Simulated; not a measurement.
# Ru2Sn8Mg2, PBE with spin-orbit coupling: a self-consistent calculation at fixed positions

Program: an electronic-structure code (development build), plane waves with its own PAW datasets. The cell is strained, with displaced atoms. It was generated, and needn't be a real material.

## Input

Lengths are in Å, energies in eV and positions fractional. Keys for the starting density, mixing and convergence are left out.

```yaml
crystal:
  lattice:
    - [-0.067569, 6.701343, -0.091357]
    - [6.61696, -0.067569, 0.082326]
    - [3.206481, 3.392584, -5.328784]
  atoms:
    - { symbol: Ru, position: [0.264603, 0.244336, 0.541785] }
    - { symbol: Ru, position: [0.769865, 0.726927, 0.495735] }
    - { symbol: Sn, position: [0.710767, 0.530659, 0.283561] }
    - { symbol: Sn, position: [0.504217, 0.039449, 0.260618] }
    - { symbol: Sn, position: [0.005216, 0.178749, 0.279288] }
    - { symbol: Sn, position: [0.19364, 0.704569, 0.266374] }
    - { symbol: Sn, position: [0.769721, 0.295419, 0.774554] }
    - { symbol: Sn, position: [0.955432, 0.785844, 0.723705] }
    - { symbol: Sn, position: [0.477881, 0.985031, 0.715757] }
    - { symbol: Sn, position: [0.285922, 0.498042, 0.717535] }
    - { symbol: Mg, position: [0.008796, 0.016274, 0.012442] }
    - { symbol: Mg, position: [0.539168, 0.506567, 0.964688] }
kpoints:
  mp_grid: { grid: [3, 3, 4], shift: [0.5, 0.0, 0.5] }
magnetization:
  noncollinear: true
  spin_orbit: true
scf:
  occupations: { method: fermi_dirac, width: 0.0336 }
hamiltonian:
  pseudopotentials: { kind: paw_fr }
  xc: pbe
basis:
  ecutwfc: 420
```

## Result

- Free energy: -63816.7808 eV per cell, -5318.0651 eV per atom (its zero depends on the PAW datasets)
- Energy extrapolated to zero smearing: -63816.7766 eV per cell
- Valence electrons: 164
- k-points at the start of the run: 18
- Spin: spinor wavefunctions, with every site's spin moment under 0.01 μB

Electrons near each atom are the smooth valence density's integral over a sphere (radii in Å: Ru 1.40, Sn 1.40, Mg 1.40). The spheres may overlap, only waves up to 11 Å⁻¹ are summed, and the values aren't ionic charges.

| Atom | Electrons |
|---|---|
| Ru 1 | 15.35 |
| Ru 2 | 15.60 |
| Sn 3 | 12.46 |
| Sn 4 | 12.45 |
| Sn 5 | 12.41 |
| Sn 6 | 12.42 |
| Sn 7 | 12.53 |
| Sn 8 | 12.47 |
| Sn 9 | 12.42 |
| Sn 10 | 12.47 |
| Mg 11 | 9.45 |
| Mg 12 | 9.46 |

Long-wave Fourier components of the smooth valence density, as its integral over the cell times exp(-iG·r), in electrons:

| h k l | d, Å | Re | Im |
|---|---|---|---|
| 1 0 1 | 5.741 | 1.80 | -1.48 |
| 0 1 0 | 5.681 | -0.66 | 0.47 |
| 1 0 0 | 5.600 | 0.41 | 3.70 |
| 0 1 1 | 5.556 | 4.52 | -9.10 |
| 0 0 1 | 5.322 | -20.8 | 4.17 |
| 1 -1 0 | 4.754 | 16.4 | -11.0 |
| 1 1 1 | 4.661 | 18.5 | -8.73 |
| 1 -1 1 | 3.613 | -8.41 | 5.38 |
| 1 1 2 | 3.509 | 2.98 | 8.54 |
| 1 1 0 | 3.503 | -3.63 | -0.21 |
| 1 -1 -1 | 3.481 | -5.97 | 0.70 |
| 2 0 1 | 3.349 | 8.04 | -14.4 |
| 0 2 1 | 3.307 | 1.80 | 1.68 |
| 1 0 2 | 3.171 | -12.4 | 1.30 |

This state isn't known to be the ground state.
